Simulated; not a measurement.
# Ho2AuGe2, r2SCAN: a self-consistent calculation at fixed positions

Program: an electronic-structure code (development build), plane waves with its own PAW datasets. The cell is a crystal's, with a point defect. It was generated, and needn't be a real material.

## Input

Lengths are in Å, energies in eV and positions fractional. Keys for the starting density, mixing and convergence are left out.

```yaml
crystal:
  lattice:
    - [4.438978, -0.03738, 0.011679]
    - [-2.251861, 3.98775, -0.017426]
    - [0.019193, -0.021987, 7.373398]
  atoms:
    - { symbol: Ho, position: [0.94674, 0.980319, 0.944405] }
    - { symbol: Ho, position: [0.975879, 0.988692, 0.445811] }
    - { symbol: Au, position: [0.605012, 0.264158, 0.73272] }
    - { symbol: Ge, position: [0.331888, 0.716415, 0.685088] }
    - { symbol: Ge, position: [0.671255, 0.316271, 0.167906] }
kpoints:
  mp_grid: { grid: [5, 5, 3], shift: [0.0, 0.0, 0.0] }
magnetization:
  spin_polarized: false
scf:
  occupations: { method: fermi_dirac }
  lower_state_search: standard
hamiltonian:
  pseudopotentials: { kind: paw }
  xc: r2scan
basis:
  ecutwfc: 500
```

## Result

- Free energy: -44427.3458 eV per cell, -8885.4692 eV per atom (its zero depends on the PAW datasets)
- Energy extrapolated to zero smearing: -44426.9522 eV per cell
- Valence electrons: 89
- k-points at the start of the run: 38
- Spin: not polarised

Electrons near each atom are the smooth valence density's integral over a sphere (radii in Å: Ho 1.40, Au 1.40, Ge 1.40). The spheres may overlap, only waves up to 11 Å⁻¹ are summed, and the values aren't ionic charges.

| Atom | Electrons |
|---|---|
| Ho 1 | 18.86 |
| Ho 2 | 18.77 |
| Au 3 | 18.08 |
| Ge 4 | 13.29 |
| Ge 5 | 12.75 |

Long-wave Fourier components of the smooth valence density, as its integral over the cell times exp(-iG·r), in electrons:

| h k l | d, Å | Re | Im |
|---|---|---|---|
| 0 0 1 | 7.373 | -0.64 | 18.1 |
| 0 1 0 | 3.969 | 23.4 | -10.4 |
| 1 -1 0 | 3.901 | 8.26 | -8.69 |
| 1 0 0 | 3.847 | 8.41 | 16.2 |
| 0 0 2 | 3.687 | -2.75 | -0.71 |
| 0 1 -1 | 3.503 | 3.78 | -7.37 |
| 0 1 1 | 3.486 | -6.17 | -6.03 |
| 1 -1 1 | 3.459 | -2.79 | -12.4 |
| 1 -1 -1 | 3.438 | 3.63 | 4.74 |
| 1 0 1 | 3.413 | 7.50 | -0.98 |
| 1 0 -1 | 3.408 | -7.33 | 20.4 |
| 0 1 -2 | 2.709 | 27.8 | -10.3 |
| 0 1 2 | 2.693 | 18.9 | 30.9 |
| 1 -1 2 | 2.689 | 26.1 | 37.5 |

This state isn't known to be the ground state.
